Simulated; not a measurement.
# Yb2S2I2, a composed functional: a self-consistent calculation at fixed positions

Program: an electronic-structure code (development build), plane waves with its own PAW datasets. The cell is a known structure type with other elements put in, at an estimated volume. It was generated, and needn't be a real material.

## Input

Lengths are in Å, energies in eV and positions fractional. Keys for the starting density, mixing and convergence are left out.

```yaml
crystal:
  lattice:
    - [4.473668, 0.0, 0.0]
    - [-2.236834, 3.874313, 0.0]
    - [0.0, -2.582872, 10.701257]
  atoms:
    - { symbol: Yb, position: [0.3815, 0.763, 0.1445] }
    - { symbol: Yb, position: [0.6185, 0.237, 0.8555] }
    - { symbol: S, position: [0.3017, 0.6034, 0.9051] }
    - { symbol: S, position: [0.6983, 0.3966, 0.0949] }
    - { symbol: I, position: [0.1159, 0.2318, 0.3477] }
    - { symbol: I, position: [0.8841, 0.7682, 0.6523] }
kpoints:
  mp_grid: { grid: [5, 5, 2], shift: [0.0, 0.5, 0.5] }
magnetization:
  spin_polarized: false
scf:
  occupations: { method: fermi_dirac }
  lower_state_search: "off"
hamiltonian:
  pseudopotentials: { kind: paw }
  xc: { exchange: { rpw86: 0.24, rpbe: 0.76 }, correlation: lyp }
basis:
  ecutwfc: 420
```

## Result

- Free energy: -44504.0448 eV per cell, -7417.3408 eV per atom (its zero depends on the PAW datasets)
- Energy extrapolated to zero smearing: -44503.8198 eV per cell
- Valence electrons: 94
- k-points at the start of the run: 15
- Spin: not polarised

Electrons near each atom are the smooth valence density's integral over a sphere (radii in Å: Yb 1.40, S 1.32, I 1.40). The spheres may overlap, only waves up to 11 Å⁻¹ are summed, and the values aren't ionic charges.

| Atom | Electrons |
|---|---|
| Yb 1 | 22.06 |
| Yb 2 | 22.06 |
| S 3 | 5.54 |
| S 4 | 5.54 |
| I 5 | 15.07 |
| I 6 | 15.07 |

Long-wave Fourier components of the smooth valence density, as its integral over the cell times exp(-iG·r), in electrons:

| h k l | d, Å | Re | Im |
|---|---|---|---|
| 0 0 1 | 10.701 | 19.0 | 0.00 |
| 0 0 2 | 5.351 | -16.0 | 0.00 |
| 0 1 -1 | 3.846 | -11.5 | 0.00 |
| 1 0 0 | 3.846 | -11.5 | 0.00 |
| 1 -1 0 | 3.846 | -11.5 | 0.00 |
| 0 1 0 | 3.766 | -0.21 | 0.00 |
| 1 0 -1 | 3.766 | -0.21 | 0.00 |
| 1 -1 1 | 3.766 | -0.21 | 0.00 |
| 0 0 3 | 3.567 | -11.9 | 0.00 |
| 0 1 -2 | 3.489 | -55.4 | 0.00 |
| 1 0 1 | 3.489 | -55.4 | 0.00 |
| 1 -1 -1 | 3.489 | -55.4 | 0.00 |
| 0 1 1 | 3.317 | 3.19 | 0.00 |
| 1 0 -2 | 3.317 | 3.18 | 0.00 |

This state isn't known to be the ground state.
